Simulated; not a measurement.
# Tl4Pb2Hf2Se8, a composed functional: a self-consistent calculation at fixed positions

Program: an electronic-structure code (development build), plane waves with its own PAW datasets. The cell is a known structure type with other elements put in, at an estimated volume, with no exact symmetry. It was generated, and needn't be a real material.

## Input

Lengths are in Å, energies in eV and positions fractional. Keys for the starting density, mixing and convergence are left out.

```yaml
crystal:
  lattice:
    - [0.05853076, 8.24110752, -0.07053561]
    - [7.5718661, -4.06551495, 0.00110709]
    - [2.20371067, 0.07007415, -6.34512152]
  atoms:
    - { symbol: Tl, position: [0.614874, 0.484685, 0.797376] }
    - { symbol: Tl, position: [0.091563, 0.464108, 0.803586] }
    - { symbol: Tl, position: [0.363962, 0.478056, 0.229095] }
    - { symbol: Tl, position: [0.911472, 0.504048, 0.265815] }
    - { symbol: Pb, position: [0.622949, 0.001645, 0.733256] }
    - { symbol: Pb, position: [0.362314, 0.983675, 0.273528] }
    - { symbol: Hf, position: [0.122858, 0.008246, 0.764912] }
    - { symbol: Hf, position: [0.891203, 0.981389, 0.254271] }
    - { symbol: Se, position: [0.17053, 0.200819, 0.998484] }
    - { symbol: Se, position: [0.987544, 0.825492, 0.521613] }
    - { symbol: Se, position: [0.802147, 0.813464, 0.993035] }
    - { symbol: Se, position: [0.969443, 0.204313, 0.467122] }
    - { symbol: Se, position: [0.473718, 0.204236, 0.559352] }
    - { symbol: Se, position: [0.255187, 0.813953, 0.941887] }
    - { symbol: Se, position: [0.565182, 0.806446, 0.458259] }
    - { symbol: Se, position: [0.766153, 0.202942, 0.049577] }
kpoints:
  mp_grid: { grid: [3, 3, 3], shift: [0.0, 0.0, 0.5] }
magnetization:
  spin_polarized: false
scf:
  occupations: { method: gaussian, width: 0.0379 }
  lower_state_search: "off"
hamiltonian:
  pseudopotentials: { kind: paw }
  xc: { exchange: { pbe: 0.33, b88: 0.67 }, correlation: lyp }
basis:
  ecutwfc: 420
```

## Result

- Free energy: -144956.8803 eV per cell, -9059.8050 eV per atom (its zero depends on the PAW datasets)
- Energy extrapolated to zero smearing: -144956.8803 eV per cell
- Valence electrons: 260
- k-points at the start of the run: 14
- Spin: not polarised

Electrons near each atom are the smooth valence density's integral over a sphere (radii in Å: Tl 1.40, Pb 1.40, Hf 1.40, Se 1.40). The spheres may overlap, only waves up to 11 Å⁻¹ are summed, and the values aren't ionic charges.

| Atom | Electrons |
|---|---|
| Tl 1 | 11.22 |
| Tl 2 | 11.36 |
| Tl 3 | 11.21 |
| Tl 4 | 11.27 |
| Pb 5 | 12.12 |
| Pb 6 | 11.96 |
| Hf 7 | 24.23 |
| Hf 8 | 24.53 |
| Se 9 | 15.47 |
| Se 10 | 15.45 |
| Se 11 | 15.32 |
| Se 12 | 15.26 |
| Se 13 | 15.20 |
| Se 14 | 15.25 |
| Se 15 | 15.22 |
| Se 16 | 15.21 |

Long-wave Fourier components of the smooth valence density, as its integral over the cell times exp(-iG·r), in electrons:

| h k l | d, Å | Re | Im |
|---|---|---|---|
| 0 1 0 | 7.169 | 67.5 | -4.56 |
| 1 0 0 | 7.168 | 36.1 | 4.93 |
| 1 -1 0 | 7.120 | 29.2 | 4.69 |
| 0 0 1 | 6.335 | 6.03 | 1.03 |
| 0 1 1 | 5.798 | -6.33 | 0.33 |
| 1 0 1 | 5.240 | 33.5 | -14.9 |
| 1 -1 -1 | 5.131 | -29.0 | 3.35 |
| 1 -1 1 | 4.415 | 28.1 | 0.31 |
| 1 0 -1 | 4.371 | -9.93 | -2.04 |
| 1 1 0 | 4.149 | 14.1 | -1.55 |
| 1 -2 0 | 4.120 | 14.6 | -10.4 |
| 2 -1 0 | 4.120 | 3.08 | 6.83 |
| 0 1 -1 | 4.117 | -8.06 | -4.05 |
| 1 1 1 | 4.068 | 22.6 | -6.71 |

This state isn't known to be the ground state.
